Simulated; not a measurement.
# AuAgCs2Br6, a composed functional: a self-consistent calculation at fixed positions

Program: an electronic-structure code (development build), plane waves with its own PAW datasets. The cell is a known structure type with other elements put in, at an estimated volume. It was generated, and needn't be a real material.

## Input

Lengths are in Å, energies in eV and positions fractional. Keys for the starting density, mixing and convergence are left out.

```yaml
crystal:
  lattice:
    - [0.0, 7.715324, 0.0]
    - [7.715324, 0.0, 0.0]
    - [3.857662, 3.857662, -5.75513]
  atoms:
    - { symbol: Au, position: [0.0, 0.0, 0.0] }
    - { symbol: Ag, position: [0.5, 0.5, 0.0] }
    - { symbol: Cs, position: [0.75, 0.25, 0.5] }
    - { symbol: Cs, position: [0.25, 0.75, 0.5] }
    - { symbol: Br, position: [0.285, 0.285, 0.43] }
    - { symbol: Br, position: [0.715, 0.715, 0.57] }
    - { symbol: Br, position: [0.22, 0.22, 0.0] }
    - { symbol: Br, position: [0.22, 0.78, 0.0] }
    - { symbol: Br, position: [0.78, 0.78, 0.0] }
    - { symbol: Br, position: [0.78, 0.22, 0.0] }
kpoints:
  mp_grid: { grid: [3, 3, 3], shift: [0.0, 0.0, 0.0] }
magnetization:
  spin_polarized: false
scf:
  occupations: { method: fermi_dirac }
  lower_state_search: "off"
hamiltonian:
  pseudopotentials: { kind: paw }
  xc: { exchange: r2scan, correlation: pbe }
basis:
  ecutwfc: 500
```

## Result

- Free energy: -48901.6953 eV per cell, -4890.1695 eV per atom (its zero depends on the PAW datasets)
- Energy extrapolated to zero smearing: -48901.6948 eV per cell
- Valence electrons: 98
- k-points at the start of the run: 6
- Spin: not polarised

Electrons near each atom are the smooth valence density's integral over a sphere (radii in Å: Au 1.40, Ag 1.40, Cs 1.40, Br 1.40). The spheres may overlap, only waves up to 11 Å⁻¹ are summed, and the values aren't ionic charges.

| Atom | Electrons |
|---|---|
| Au 1 | 18.02 |
| Ag 2 | 18.01 |
| Cs 3 | 6.68 |
| Cs 4 | 6.68 |
| Br 5 | 6.16 |
| Br 6 | 6.16 |
| Br 7 | 6.18 |
| Br 8 | 6.18 |
| Br 9 | 6.18 |
| Br 10 | 6.18 |

Long-wave Fourier components of the smooth valence density, as the integral over the cell of the density times exp(-iG·r), in electrons:

| h k l | d, Å | Re | Im |
|---|---|---|---|
| 0 1 0 | 6.409 | 1.46 | 0.00 |
| 0 1 1 | 6.409 | 1.46 | 0.00 |
| 1 0 0 | 6.409 | 1.46 | 0.00 |
| 1 0 1 | 6.409 | 1.46 | 0.00 |
| 0 0 1 | 5.755 | 32.3 | 0.00 |
| 1 1 1 | 5.456 | 32.0 | 0.00 |
| 1 -1 0 | 5.456 | 32.0 | 0.00 |
| 1 1 0 | 3.959 | 30.7 | 0.00 |
| 1 1 2 | 3.959 | 30.7 | 0.00 |
| 1 -1 1 | 3.959 | 30.7 | 0.00 |
| 1 -1 -1 | 3.959 | 30.7 | 0.00 |
| 0 2 1 | 3.858 | 30.3 | 0.00 |
| 2 0 1 | 3.858 | 30.3 | 0.00 |
| 0 1 2 | 3.435 | 6.28 | 0.00 |

This state isn't known to be the ground state.
